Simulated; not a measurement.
# Se4Na2Os2, RPBE with spin-orbit coupling: a self-consistent calculation at fixed positions

Program: an electronic-structure code (development build), plane waves with its own PAW datasets. The cell is a known structure type with other elements put in, at an estimated volume. It was generated, and needn't be a real material.

## Input

Lengths are in Å, energies in eV and positions fractional. Keys for the starting density, mixing and convergence are left out.

```yaml
crystal:
  lattice:
    - [0.0, 0.0, 5.721579]
    - [6.622198, 0.0, 0.0]
    - [3.311099, 5.737473, -2.86079]
  atoms:
    - { symbol: Se, position: [0.865, 0.085, 0.23] }
    - { symbol: Se, position: [0.635, 0.915, 0.77] }
    - { symbol: Se, position: [0.135, 0.315, 0.77] }
    - { symbol: Se, position: [0.365, 0.685, 0.23] }
    - { symbol: Na, position: [0.28, 0.72, 0.56] }
    - { symbol: Na, position: [0.72, 0.28, 0.44] }
    - { symbol: Os, position: [0.0, 0.0, 0.0], spin: 2, spin_axis: [0.45888, 0.79514, -0.39647] }
    - { symbol: Os, position: [0.5, 0.0, 0.0], spin: 2, spin_axis: [0.45888, 0.79514, -0.39647] }
kpoints:
  mp_grid: { grid: [4, 3, 3], shift: [0.5, 0.0, 0.0] }
magnetization:
  noncollinear: true
  spin_orbit: true
scf:
  occupations: { method: fermi_dirac }
hamiltonian:
  pseudopotentials: { kind: paw_fr }
  xc: rpbe
basis:
  ecutwfc: 420
```

## Result

- Free energy: -47734.4499 eV per cell, -5966.8062 eV per atom (its zero depends on the PAW datasets)
- Energy extrapolated to zero smearing: -47734.3615 eV per cell
- Valence electrons: 114
- k-points at the start of the run: 36
- Spin: spinor wavefunctions, with every site's spin moment under 0.01 μB

Electrons near each atom are the smooth valence density's integral over a sphere (radii in Å: Se 1.40, Na 1.40, Os 1.40). The spheres may overlap, only waves up to 11 Å⁻¹ are summed, and the values aren't ionic charges.

| Atom | Electrons |
|---|---|
| Se 1 | 15.36 |
| Se 2 | 15.36 |
| Se 3 | 15.36 |
| Se 4 | 15.36 |
| Na 5 | 8.38 |
| Na 6 | 8.38 |
| Os 7 | 15.10 |
| Os 8 | 15.07 |

Long-wave Fourier components of the smooth valence density, as its integral over the cell times exp(-iG·r), in electrons:

| h k l | d, Å | Re | Im |
|---|---|---|---|
| 0 0 1 | 5.737 | 19.3 | 0.00 |
| 0 1 0 | 5.736 | 37.2 | 0.00 |
| 0 1 1 | 5.736 | 37.2 | 0.00 |
| 1 0 -1 | 5.120 | -2.87 | 0.00 |
| 1 0 0 | 5.120 | -2.87 | 0.00 |
| 1 1 0 | 4.329 | 15.0 | 0.00 |
| 1 -1 -1 | 4.329 | 15.0 | 0.00 |
| 1 1 -1 | 3.456 | -13.0 | 44.7 |
| 1 -1 -2 | 3.456 | -13.0 | -44.7 |
| 1 1 1 | 3.456 | -13.0 | -44.7 |
| 1 -1 0 | 3.456 | -13.0 | 44.7 |
| 0 1 2 | 3.312 | 18.9 | 0.00 |
| 0 1 -1 | 3.312 | 18.9 | 0.00 |
| 0 2 1 | 3.311 | -3.72 | 0.00 |

This state isn't known to be the ground state.
